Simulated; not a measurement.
# H2Cl2, HSE06: a self-consistent calculation at fixed positions

Program: an electronic-structure code (development build), plane waves with its own PAW datasets. The cell is a known structure type with other elements put in, at an estimated volume. It was generated, and needn't be a real material.

## Input

Lengths are in Å, energies in eV and positions fractional. Keys for the starting density, mixing and convergence are left out.

```yaml
crystal:
  lattice:
    - [-2.615505, 0.0, 2.942444]
    - [0.0, -5.398326, 0.0]
    - [2.615505, 0.0, 2.942444]
  atoms:
    - { symbol: H, position: [0.925, 0.821, 0.075] }
    - { symbol: H, position: [0.075, 0.321, 0.925] }
    - { symbol: Cl, position: [0.75, 0.0, 0.25] }
    - { symbol: Cl, position: [0.25, 0.5, 0.75] }
kpoints:
  mp_grid: { grid: [3, 2, 3], shift: [0, 0, 0] }
magnetization:
  spin_polarized: false
scf:
  occupations: { method: methfessel_paxton, width: 0.0361 }
hamiltonian:
  pseudopotentials: { kind: paw }
  xc: hse06
basis:
  ecutwfc: 420
```

## Result

The hybrid ran on the mesh above. Its free energy and density were then corrected to a 5×4×5 mesh, by adding the change that a PBE run showed between the two meshes.

- Free energy: -2194.0774 eV per cell, -548.5193 eV per atom (its zero depends on the PAW datasets)
- Valence electrons: 16
- k-points at the start of the run: 8
- Spin: not polarised

Electrons near each atom are the smooth valence density's integral over a sphere (radii in Å: H 0.66, Cl 1.28). The spheres may overlap, only waves up to 11 Å⁻¹ are summed, and the values aren't ionic charges.

| Atom | Electrons |
|---|---|
| H 1 | 0.70 |
| H 2 | 0.70 |
| Cl 3 | 6.31 |
| Cl 4 | 6.31 |

Long-wave Fourier components of the smooth valence density, as its integral over the cell times exp(-iG·r), in electrons:

| h k l | d, Å | Re | Im |
|---|---|---|---|
| 0 0 1 | 3.910 | 1.19 | 0.00 |
| 1 0 0 | 3.910 | 1.19 | 0.00 |
| 0 1 1 | 3.167 | 0.52 | -7.74 |
| 0 1 -1 | 3.167 | -0.52 | 7.74 |
| 1 1 0 | 3.167 | -0.52 | 7.74 |
| 1 -1 0 | 3.167 | 0.52 | 7.74 |
| 1 0 1 | 2.942 | 7.63 | 0.00 |
| 0 2 0 | 2.699 | 5.44 | 0.90 |
| 1 0 -1 | 2.615 | -5.12 | 0.00 |
| 1 1 -1 | 2.354 | -0.47 | 0.44 |
| 1 -1 -1 | 2.354 | 0.47 | 0.44 |
| 0 2 1 | 2.221 | -0.38 | 0.43 |
| 0 2 -1 | 2.221 | -0.38 | 0.43 |
| 1 2 0 | 2.221 | -0.38 | 0.43 |

This state isn't known to be the ground state.
